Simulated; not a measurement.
# Te2Pr2, PBE: a self-consistent calculation at fixed positions

Program: an electronic-structure code (development build), plane waves with its own PAW datasets. The cell matches entry 1541614 of the Crystallography Open Database, at 1.020 times its volume per atom.

## Input

Lengths are in Å, energies in eV and positions fractional. Keys for the starting density, mixing and convergence are left out.

```yaml
crystal:
  lattice:
    - [3.1824963, 3.1824963, 6.36499259]
    - [6.36499259, 3.1824963, 3.1824963]
    - [3.1824963, 6.36499259, 3.1824963]
  atoms:
    - { symbol: Te, position: [0.25, 0.25, 0.25], spin: 0.0 }
    - { symbol: Te, position: [0.75, 0.75, 0.75], spin: 0.0 }
    - { symbol: Pr, position: [0.0, 0.0, 0.0], spin: 2.0 }
    - { symbol: Pr, position: [0.5, 0.5, 0.5], spin: 2.0 }
kpoints:
  mp_grid: { grid: [5, 5, 5], shift: [0.5, 0.5, 0.5] }
magnetization:
  spin_polarized: true
scf:
  occupations: { method: fermi_dirac, width: 0.0482 }
hamiltonian:
  pseudopotentials: { kind: paw }
  xc: pbe
basis:
  ecutwfc: 420
```

## Result

- Free energy: -27835.2369 eV per cell, -6958.8092 eV per atom (its zero depends on the PAW datasets)
- Energy extrapolated to zero smearing: -27835.1991 eV per cell
- Valence electrons: 58
- k-points at the start of the run: 63 (the crystal's symmetry wasn't imposed)
- Spin: collinear
- Total spin moment of the cell: about 5.2 μB

Electrons near each atom are the smooth valence density's integral over a sphere (radii in Å: Te 1.40, Pr 1.40). The spheres may overlap, only waves up to 11 Å⁻¹ are summed, and the values aren't ionic charges. The spin moments are the program's own, from other spheres that don't overlap.

| Atom | Electrons | Spin moment, μB |
|---|---|---|
| Te 1 | 14.27 | -0.03 |
| Te 2 | 14.27 | -0.03 |
| Pr 3 | 10.47 | 2.38 |
| Pr 4 | 10.47 | 2.38 |

Long-wave Fourier components of the smooth valence density, as its integral over the cell times exp(-iG·r), in electrons:

| h k l | d, Å | Re | Im |
|---|---|---|---|
| 2 2 2 | 3.675 | -7.64 | 0.00 |
| 0 1 1 | 3.675 | -7.65 | 0.00 |
| 1 0 1 | 3.675 | -7.65 | 0.00 |
| 1 1 0 | 3.675 | -7.65 | 0.00 |
| 2 1 1 | 3.183 | 32.0 | 0.00 |
| 1 1 2 | 3.183 | 32.0 | 0.00 |
| 1 2 1 | 3.183 | 32.0 | 0.00 |
| 3 3 2 | 2.250 | 20.7 | 0.00 |
| 2 3 3 | 2.250 | 20.7 | 0.00 |
| 3 2 3 | 2.250 | 20.7 | 0.00 |
| 1 0 -1 | 2.250 | 20.7 | 0.00 |
| 1 -1 0 | 2.250 | 20.7 | 0.00 |
| 0 1 -1 | 2.250 | 20.7 | 0.00 |
| 3 4 3 | 1.919 | -6.71 | 0.00 |

This state isn't known to be the ground state. An open f shell has many self-consistent states, and a run often ends in a higher one.
